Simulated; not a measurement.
# Mg2Sb2Sr, RPBE with spin-orbit coupling: a self-consistent calculation at fixed positions

Program: an electronic-structure code (development build), plane waves with its own PAW datasets. The cell matches entry 7221201 of the Crystallography Open Database, at 1.001 times its volume per atom.

## Input

Lengths are in Å, energies in eV and positions fractional. Keys for the starting density, mixing and convergence are left out.

```yaml
crystal:
  lattice:
    - [4.701583, 0.0, 0.0]
    - [-2.350791, 4.071691, 0.0]
    - [0.0, 0.0, 7.832637]
  atoms:
    - { symbol: Mg, position: [0.3333, 0.6667, 0.6286] }
    - { symbol: Mg, position: [0.6667, 0.3333, 0.3714] }
    - { symbol: Sb, position: [0.3333, 0.6667, 0.2571] }
    - { symbol: Sb, position: [0.6667, 0.3333, 0.7429] }
    - { symbol: Sr, position: [0.0, 0.0, 0.0] }
kpoints:
  mp_grid: { grid: [5, 5, 3], shift: [0.0, 0.0, 0.0] }
magnetization:
  noncollinear: true
  spin_orbit: true
scf:
  occupations: { method: fermi_dirac, width: 0.0332 }
hamiltonian:
  pseudopotentials: { kind: paw_fr }
  xc: rpbe
basis:
  ecutwfc: 420
```

## Result

- Free energy: -20399.8426 eV per cell, -4079.9685 eV per atom (its zero depends on the PAW datasets)
- Energy extrapolated to zero smearing: -20399.8426 eV per cell
- Valence electrons: 60
- k-points at the start of the run: 24
- Spin: spinor wavefunctions, with every site's spin moment under 0.01 μB

Electrons near each atom are the smooth valence density's integral over a sphere (radii in Å: Mg 1.40, Sb 1.40, Sr 1.40). The spheres may overlap, only waves up to 11 Å⁻¹ are summed, and the values aren't ionic charges.

| Atom | Electrons |
|---|---|
| Mg 1 | 8.88 |
| Mg 2 | 8.88 |
| Sb 3 | 13.28 |
| Sb 4 | 13.28 |
| Sr 5 | 8.01 |

Long-wave Fourier components of the smooth valence density, as its integral over the cell times exp(-iG·r), in electrons:

| h k l | d, Å | Re | Im |
|---|---|---|---|
| 0 0 1 | 7.833 | -5.46 | 0.00 |
| 0 1 0 | 4.072 | -12.9 | 0.00 |
| 1 0 0 | 4.072 | -12.9 | 0.00 |
| 1 -1 0 | 4.072 | -12.9 | 0.00 |
| 0 0 2 | 3.916 | -16.3 | 0.00 |
| 0 1 1 | 3.613 | 19.6 | 0.00 |
| 0 1 -1 | 3.613 | 3.00 | 0.00 |
| 1 0 1 | 3.613 | 3.00 | 0.00 |
| 1 0 -1 | 3.613 | 19.6 | 0.00 |
| 1 -1 1 | 3.613 | 19.6 | 0.00 |
| 1 -1 -1 | 3.613 | 3.01 | 0.00 |
| 0 1 2 | 2.823 | 23.6 | 0.00 |
| 0 1 -2 | 2.823 | 2.40 | 0.00 |
| 1 0 2 | 2.823 | 2.40 | 0.00 |

This state isn't known to be the ground state.
